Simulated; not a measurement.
# AgBiSe2, a composed functional: a self-consistent calculation at fixed positions

Program: an electronic-structure code (development build), plane waves with its own PAW datasets. The cell is a slab in vacuum. It was generated, and needn't be a real material.

## Input

Lengths are in Å, energies in eV and positions fractional. Keys for the starting density, mixing and convergence are left out.

```yaml
crystal:
  lattice:
    - [6.713754, 0.0, 0.0]
    - [-1.265503, 3.981095, 0.0]
    - [0.0, 0.0, 14.577315]
  atoms:
    - { symbol: Ag, position: [0.057275, 0.76042, 0.140932] }
    - { symbol: Bi, position: [0.521545, 0.428657, 0.029792] }
    - { symbol: Se, position: [0.821038, 0.11681, 0.086413] }
    - { symbol: Se, position: [0.308044, 0.381273, 0.208422] }
kpoints:
  mp_grid: { grid: [3, 5, 1], shift: [0.0, 0.5, 0.0] }
magnetization:
  spin_polarized: false
scf:
  occupations: { method: fermi_dirac }
  lower_state_search: "off"
hamiltonian:
  pseudopotentials: { kind: paw }
  xc: { exchange: rpw86, correlation: lda }
basis:
  ecutwfc: 420
```

## Result

- Free energy: -31352.8115 eV per cell, -7838.2029 eV per atom (its zero depends on the PAW datasets)
- Energy extrapolated to zero smearing: -31352.7948 eV per cell
- Valence electrons: 66
- k-points at the start of the run: 8
- Spin: not polarised

Electrons near each atom are the smooth valence density's integral over a sphere (radii in Å: Ag 1.40, Bi 1.40, Se 1.40). The spheres may overlap, only waves up to 11 Å⁻¹ are summed, and the values aren't ionic charges.

| Atom | Electrons |
|---|---|
| Ag 1 | 17.93 |
| Bi 2 | 12.63 |
| Se 3 | 14.91 |
| Se 4 | 14.78 |

Long-wave Fourier components of the smooth valence density, as its integral over the cell times exp(-iG·r), in electrons:

| h k l | d, Å | Re | Im |
|---|---|---|---|
| 0 0 1 | 14.577 | 43.4 | -40.5 |
| 0 0 2 | 7.289 | 2.69 | -42.5 |
| 1 0 0 | 6.398 | 4.68 | -4.78 |
| 1 0 1 | 5.859 | -8.40 | -2.65 |
| 1 0 -1 | 5.859 | 12.6 | 13.6 |
| 0 0 3 | 4.859 | -15.0 | -17.4 |
| 1 0 2 | 4.808 | -6.77 | 5.93 |
| 1 0 -2 | 4.808 | -5.78 | 32.5 |
| 0 1 0 | 3.981 | -7.83 | -6.64 |
| 1 -1 0 | 3.961 | 11.7 | -1.85 |
| 1 0 3 | 3.870 | 0.29 | 3.61 |
| 1 0 -3 | 3.870 | -35.2 | 23.1 |
| 0 1 1 | 3.841 | -4.40 | 0.57 |
| 0 1 -1 | 3.841 | -0.46 | -9.22 |

This state isn't known to be the ground state.
